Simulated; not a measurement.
# N4B2Li5, r2SCAN: a self-consistent calculation at fixed positions

Program: an electronic-structure code (development build), plane waves with its own PAW datasets. The cell is a crystal's, with a point defect. It was generated, and needn't be a real material.

## Input

Lengths are in Å, energies in eV and positions fractional. Keys for the starting density, mixing and convergence are left out.

```yaml
crystal:
  lattice:
    - [4.544945, -0.00876, 0.010661]
    - [-0.00876, 4.529644, -0.009532]
    - [0.012075, -0.010796, 5.168484]
  atoms:
    - { symbol: "N", position: [0.209889, 0.224572, 0.987719] }
    - { symbol: "N", position: [0.312961, 0.680602, 0.496771] }
    - { symbol: "N", position: [0.789828, 0.821366, 0.039895] }
    - { symbol: "N", position: [0.719886, 0.295212, 0.502425] }
    - { symbol: B, position: [0.011446, 0.0155, 0.023424] }
    - { symbol: B, position: [0.524675, 0.487515, 0.504143] }
    - { symbol: Li, position: [0.502981, 0.512073, 0.996496] }
    - { symbol: Li, position: [0.012296, 0.482777, 0.228455] }
    - { symbol: Li, position: [0.011768, 0.493065, 0.735008] }
    - { symbol: Li, position: [0.475926, 0.014649, 0.231044] }
    - { symbol: Li, position: [0.501058, 0.019893, 0.78615] }
kpoints:
  mp_grid: { grid: [4, 4, 4], shift: [0.5, 0.5, 0.5] }
magnetization:
  spin_polarized: false
scf:
  occupations: { method: fermi_dirac }
  lower_state_search: "off"
hamiltonian:
  pseudopotentials: { kind: paw }
  xc: r2scan
total_charge: -1
basis:
  ecutwfc: 500
```

## Result

- Free energy: -2882.1122 eV per cell, -262.0102 eV per atom (its zero depends on the PAW datasets)
- Energy extrapolated to zero smearing: -2882.1122 eV per cell
- Valence electrons: 42
- k-points at the start of the run: 32
- Spin: not polarised

Electrons near each atom are the smooth valence density's integral over a sphere (radii in Å: N 1.02, B 1.15, Li 1.40). The spheres may overlap, only waves up to 11 Å⁻¹ are summed, and the values aren't ionic charges.

| Atom | Electrons |
|---|---|
| N 1 | 5.32 |
| N 2 | 5.20 |
| N 3 | 5.22 |
| N 4 | 5.29 |
| B 5 | 4.56 |
| B 6 | 5.04 |
| Li 7 | 3.55 |
| Li 8 | 3.61 |
| Li 9 | 3.52 |
| Li 10 | 3.61 |
| Li 11 | 3.49 |

Long-wave Fourier components of the smooth valence density, as its integral over the cell times exp(-iG·r), in electrons:

| h k l | d, Å | Re | Im |
|---|---|---|---|
| 0 0 1 | 5.168 | 2.88 | -1.06 |
| 1 0 0 | 4.545 | -2.56 | -0.19 |
| 0 1 0 | 4.530 | -2.75 | -1.62 |
| 1 0 1 | 3.421 | 5.33 | -1.12 |
| 0 1 -1 | 3.414 | 5.42 | 0.48 |
| 1 0 -1 | 3.405 | 3.75 | -0.30 |
| 0 1 1 | 3.400 | 7.88 | -0.93 |
| 1 -1 0 | 3.215 | -1.41 | 1.92 |
| 1 1 0 | 3.202 | -2.05 | 0.38 |
| 1 -1 1 | 2.737 | 12.9 | -0.34 |
| 1 1 1 | 2.723 | -11.0 | 1.05 |
| 1 -1 -1 | 2.722 | 12.6 | 0.99 |
| 1 1 -1 | 2.722 | -11.3 | 0.32 |
| 0 0 2 | 2.584 | 9.00 | -1.68 |

This state isn't known to be the ground state.
